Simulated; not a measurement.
# Nb3Ge6, PBE: a self-consistent calculation at fixed positions

Program: an electronic-structure code (development build), plane waves with its own PAW datasets. The cell is strained, with displaced atoms. It was generated, and needn't be a real material.

## Input

Lengths are in Å, energies in eV and positions fractional. Keys for the starting density, mixing and convergence are left out.

```yaml
crystal:
  lattice:
    - [2.405154, 4.377342, -0.081669]
    - [-2.561699, 4.467724, -0.096722]
    - [0.020554, -0.140637, 6.868148]
  atoms:
    - { symbol: Nb, position: [0.50501, 0.503798, 0.51565] }
    - { symbol: Nb, position: [0.519207, 0.99989, 0.83515] }
    - { symbol: Nb, position: [0.98787, 0.545619, 0.189798] }
    - { symbol: Ge, position: [0.120925, 0.200959, 0.495225] }
    - { symbol: Ge, position: [0.808344, 0.34189, 0.835943] }
    - { symbol: Ge, position: [0.672594, 0.150697, 0.167897] }
    - { symbol: Ge, position: [0.828719, 0.833293, 0.542357] }
    - { symbol: Ge, position: [0.165108, 0.678518, 0.863122] }
    - { symbol: Ge, position: [0.32497, 0.830991, 0.160816] }
kpoints:
  mp_grid: { grid: [4, 4, 3], shift: [0.5, 0.5, 0.5] }
magnetization:
  spin_polarized: false
scf:
  occupations: { method: fermi_dirac }
  lower_state_search: "off"
hamiltonian:
  pseudopotentials: { kind: paw }
  xc: pbe
basis:
  ecutwfc: 420
```

## Result

- Free energy: -39428.5735 eV per cell, -4380.9526 eV per atom (its zero depends on the PAW datasets)
- Energy extrapolated to zero smearing: -39428.5167 eV per cell
- Valence electrons: 123
- k-points at the start of the run: 24
- Spin: not polarised

Electrons near each atom are the smooth valence density's integral over a sphere (radii in Å: Nb 1.40, Ge 1.40). The spheres may overlap, only waves up to 11 Å⁻¹ are summed, and the values aren't ionic charges.

| Atom | Electrons |
|---|---|
| Nb 1 | 11.34 |
| Nb 2 | 11.45 |
| Nb 3 | 11.38 |
| Ge 4 | 13.08 |
| Ge 5 | 13.11 |
| Ge 6 | 13.08 |
| Ge 7 | 13.22 |
| Ge 8 | 13.22 |
| Ge 9 | 13.10 |

Long-wave Fourier components of the smooth valence density, as the integral over the cell of the density times exp(-iG·r), in electrons:

| h k l | d, Å | Re | Im |
|---|---|---|---|
| 0 0 1 | 6.864 | 1.58 | 2.02 |
| 1 1 0 | 4.418 | 4.44 | 3.06 |
| 0 1 0 | 4.396 | 1.34 | 3.34 |
| 1 0 0 | 4.263 | 3.88 | 5.08 |
| 1 1 -1 | 3.785 | 7.66 | 3.26 |
| 0 1 -1 | 3.744 | 0.81 | 7.70 |
| 0 1 1 | 3.661 | 1.06 | 0.86 |
| 1 1 1 | 3.648 | 7.00 | 4.43 |
| 1 0 -1 | 3.647 | -0.67 | -4.02 |
| 1 0 1 | 3.597 | -9.56 | -0.93 |
| 0 0 2 | 3.432 | 1.21 | -3.52 |
| 1 1 -2 | 2.765 | -6.34 | -3.15 |
| 0 1 -2 | 2.738 | -4.85 | 8.30 |
| 1 0 -2 | 2.694 | 0.73 | -8.24 |

This state isn't known to be the ground state.
